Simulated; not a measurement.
# Tb4Ru4As4O3, PBE +U: a self-consistent calculation at fixed positions

Program: an electronic-structure code (development build), plane waves with its own PAW datasets. The cell is a crystal's, with a point defect. It was generated, and needn't be a real material.

## Input

Lengths are in Å, energies in eV and positions fractional. Keys for the starting density, mixing and convergence are left out.

```yaml
crystal:
  lattice:
    - [8.313357, -0.019684, -0.005042]
    - [-0.009842, 4.04244, 0.029381]
    - [4.151624, 0.049068, 8.337622]
  atoms:
    - { symbol: Tb, position: [0.026507, 0.257244, 0.147205], spin: 6.0 }
    - { symbol: Tb, position: [0.563889, 0.244504, 0.106295], spin: 6.0 }
    - { symbol: Tb, position: [0.437543, 0.70277, 0.881764], spin: 6.0 }
    - { symbol: Tb, position: [0.916245, 0.728698, 0.868908], spin: 6.0 }
    - { symbol: Ru, position: [0.105855, 0.288904, 0.52279], spin: 2.0 }
    - { symbol: Ru, position: [0.628118, 0.307607, 0.5161], spin: 2.0 }
    - { symbol: Ru, position: [0.392974, 0.771444, 0.494748], spin: 2.0 }
    - { symbol: Ru, position: [0.86599, 0.731797, 0.512002], spin: 2.0 }
    - { symbol: As, position: [0.32048, 0.29342, 0.679107] }
    - { symbol: As, position: [0.764084, 0.203614, 0.722502] }
    - { symbol: As, position: [0.204936, 0.763522, 0.296914] }
    - { symbol: As, position: [0.696364, 0.724284, 0.337654] }
    - { symbol: O, position: [0.409252, 0.253822, 0.985757] }
    - { symbol: O, position: [0.89237, 0.200008, 0.970361] }
    - { symbol: O, position: [0.616563, 0.795572, 0.98572] }
kpoints:
  mp_grid: { grid: [3, 5, 2], shift: [0.0, 0.0, 0.5] }
magnetization:
  spin_polarized: true
scf:
  occupations: { method: fermi_dirac }
hamiltonian:
  pseudopotentials: { kind: paw }
  xc: pbe
  hubbard:
    sites: [{ species: Tb, l: f, u_eff: 4.95 }]
    projectors: all-electron-ortho-atomic
total_charge: 1
basis:
  ecutwfc: 420
```

## Result

- Free energy: -84440.1697 eV per cell, -5629.3446 eV per atom (its zero depends on the PAW datasets)
- Energy extrapolated to zero smearing: -84440.0195 eV per cell
- Valence electrons: 217
- k-points at the start of the run: 15
- Spin: collinear

Electrons near each atom are the smooth valence density's integral over a sphere (radii in Å: Tb 1.40, Ru 1.40, As 1.40, O 0.95). The spheres may overlap, only waves up to 11 Å⁻¹ are summed, and the values aren't ionic charges. The spin moments are the program's own, from other spheres that don't overlap.

| Atom | Electrons | Spin moment, μB |
|---|---|---|
| Tb 1 | 16.52 | 5.99 |
| Tb 2 | 16.94 | 5.79 |
| Tb 3 | 16.96 | 5.78 |
| Tb 4 | 16.82 | 5.83 |
| Ru 5 | 14.83 | 0.10 |
| Ru 6 | 15.35 | 0.03 |
| Ru 7 | 15.11 | 0.06 |
| Ru 8 | 15.01 | 0.01 |
| As 9 | 14.29 | -0.01 |
| As 10 | 14.15 | -0.01 |
| As 11 | 13.96 | -0.01 |
| As 12 | 14.53 | -0.01 |
| O 13 | 5.79 | -0.02 |
| O 14 | 5.71 | -0.02 |
| O 15 | 5.80 | -0.01 |

Long-wave Fourier components of the smooth valence density, as its integral over the cell times exp(-iG·r), in electrons:

| h k l | d, Å | Re | Im |
|---|---|---|---|
| 0 0 1 | 8.339 | -13.2 | 7.40 |
| 1 0 0 | 7.444 | -10.3 | 14.6 |
| 1 0 1 | 7.437 | -10.0 | -0.20 |
| 1 0 -1 | 4.624 | 0.87 | 10.2 |
| 1 0 2 | 4.619 | -19.8 | 5.19 |
| 0 0 2 | 4.170 | 28.3 | 1.75 |
| 2 0 1 | 4.157 | -6.15 | 5.87 |
| 0 1 0 | 4.042 | -10.8 | -4.10 |
| 2 0 0 | 3.722 | 8.24 | 9.17 |
| 2 0 2 | 3.718 | 9.91 | -4.02 |
| 0 1 1 | 3.658 | 13.8 | -11.7 |
| 0 1 -1 | 3.617 | -0.48 | -5.28 |
| 1 -1 0 | 3.568 | 3.35 | 6.69 |
| 1 1 1 | 3.555 | -8.84 | 3.84 |

This state isn't known to be the ground state. An open f shell has many self-consistent states, and a run often ends in a higher one.
